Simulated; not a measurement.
# OsAlF4, PBE: a self-consistent calculation at fixed positions

Program: an electronic-structure code (development build), plane waves with its own PAW datasets. The cell is a known structure type with other elements put in, at an estimated volume. It was generated, and needn't be a real material.

## Input

Lengths are in Å, energies in eV and positions fractional. Keys for the starting density, mixing and convergence are left out.

```yaml
crystal:
  lattice:
    - [3.248508, 0.0, 0.0]
    - [0.0, 3.248508, 0.0]
    - [0.0, 0.0, 5.599251]
  atoms:
    - { symbol: Os, position: [0.5, 0.5, 0.5] }
    - { symbol: Al, position: [0.0, 0.0, 0.0] }
    - { symbol: F, position: [0.5, 0.0, 0.0] }
    - { symbol: F, position: [0.0, 0.5, 0.0] }
    - { symbol: F, position: [0.0, 0.0, 0.277] }
    - { symbol: F, position: [0.0, 0.0, 0.723] }
kpoints:
  mp_grid: { grid: [6, 6, 3], shift: [0.0, 0.0, 0.0] }
magnetization:
  spin_polarized: false
scf:
  occupations: { method: fermi_dirac }
  lower_state_search: "off"
hamiltonian:
  pseudopotentials: { kind: paw }
  xc: pbe
basis:
  ecutwfc: 420
```

## Result

- Free energy: -15149.1560 eV per cell, -2524.8593 eV per atom (its zero depends on the PAW datasets)
- Energy extrapolated to zero smearing: -15148.9989 eV per cell
- Valence electrons: 47
- k-points at the start of the run: 20
- Spin: not polarised

Electrons near each atom are the smooth valence density's integral over a sphere (radii in Å: Os 1.40, Al 1.40, F 0.96). The spheres may overlap, only waves up to 11 Å⁻¹ are summed, and the values aren't ionic charges.

| Atom | Electrons |
|---|---|
| Os 1 | 14.18 |
| Al 2 | 10.13 |
| F 3 | 7.00 |
| F 4 | 7.00 |
| F 5 | 6.85 |
| F 6 | 6.85 |

Long-wave Fourier components of the smooth valence density, as its integral over the cell times exp(-iG·r), in electrons:

| h k l | d, Å | Re | Im |
|---|---|---|---|
| 0 0 1 | 5.599 | -0.62 | 0.00 |
| 0 1 0 | 3.248 | 2.22 | 0.00 |
| 1 0 0 | 3.248 | 2.22 | 0.00 |
| 0 1 1 | 2.810 | 7.10 | 0.00 |
| 0 1 -1 | 2.810 | 7.10 | 0.00 |
| 1 0 1 | 2.810 | 7.10 | 0.00 |
| 1 0 -1 | 2.810 | 7.10 | 0.00 |
| 0 0 2 | 2.800 | 9.46 | 0.00 |
| 1 1 0 | 2.297 | 6.59 | 0.00 |
| 1 -1 0 | 2.297 | 6.59 | 0.00 |
| 1 1 1 | 2.125 | -15.9 | 0.00 |
| 1 1 -1 | 2.125 | -15.9 | 0.00 |
| 1 -1 1 | 2.125 | -15.9 | 0.00 |
| 1 -1 -1 | 2.125 | -15.9 | 0.00 |

This state isn't known to be the ground state.
